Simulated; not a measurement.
# S3GaPd, a composed functional: a self-consistent calculation at fixed positions

Program: an electronic-structure code (development build), plane waves with its own PAW datasets. The cell is a known structure type with other elements put in, at an estimated volume. It was generated, and needn't be a real material.

## Input

Lengths are in Å, energies in eV and positions fractional. Keys for the starting density, mixing and convergence are left out.

```yaml
crystal:
  lattice:
    - [4.800252, 0.0, 0.0]
    - [0.0, 4.800252, 0.0]
    - [0.0, 0.0, 4.800252]
  atoms:
    - { symbol: S, position: [0.0, 0.5, 0.5] }
    - { symbol: S, position: [0.5, 0.0, 0.5] }
    - { symbol: S, position: [0.5, 0.5, 0.0] }
    - { symbol: Ga, position: [0.5, 0.5, 0.5] }
    - { symbol: Pd, position: [0.0, 0.0, 0.0], spin: 1.0 }
kpoints:
  mp_grid: { grid: [4, 4, 4], shift: [0, 0, 0] }
magnetization:
  spin_polarized: true
scf:
  occupations: { method: fermi_dirac }
hamiltonian:
  pseudopotentials: { kind: paw }
  xc:
    exchange: hjs_pbesol
    correlation: pbesol
    exx: { coeff: 0.342, omega: 0.231 }
basis:
  ecutwfc: 420
```

## Result

- Free energy: -13368.0424 eV per cell, -2673.6085 eV per atom (its zero depends on the PAW datasets)
- Energy extrapolated to zero smearing: -13368.0166 eV per cell
- Valence electrons: 49
- k-points at the start of the run: 10
- Spin: collinear
- Total spin moment of the cell: about 3.0 μB

Electrons near each atom are the smooth valence density's integral over a sphere (radii in Å: S 1.32, Ga 1.40, Pd 1.40). The spheres may overlap, only waves up to 11 Å⁻¹ are summed, and the values aren't ionic charges. The spin moments are the program's own, from other spheres that don't overlap.

| Atom | Electrons | Spin moment, μB |
|---|---|---|
| S 1 | 5.18 | 0.50 |
| S 2 | 5.16 | 0.53 |
| S 3 | 5.16 | 0.53 |
| Ga 4 | 12.17 | -0.02 |
| Pd 5 | 16.60 | 0.95 |

Long-wave Fourier components of the smooth valence density, as its integral over the cell times exp(-iG·r), in electrons:

| h k l | d, Å | Re | Im |
|---|---|---|---|
| 0 0 1 | 4.800 | -0.31 | 0.00 |
| 0 1 0 | 4.800 | -0.31 | 0.00 |
| 1 0 0 | 4.800 | -0.33 | 0.00 |
| 0 1 1 | 3.394 | 19.0 | 0.00 |
| 0 1 -1 | 3.394 | 19.1 | 0.00 |
| 1 0 1 | 3.394 | 19.0 | 0.00 |
| 1 0 -1 | 3.394 | 19.0 | 0.00 |
| 1 1 0 | 3.394 | 19.0 | 0.00 |
| 1 -1 0 | 3.394 | 19.0 | 0.00 |
| 1 1 1 | 2.771 | 8.84 | 0.00 |
| 1 1 -1 | 2.771 | 8.94 | 0.00 |
| 1 -1 1 | 2.771 | 8.94 | 0.00 |
| 1 -1 -1 | 2.771 | 8.84 | 0.00 |
| 0 0 2 | 2.400 | 22.1 | 0.00 |

This state isn't known to be the ground state.
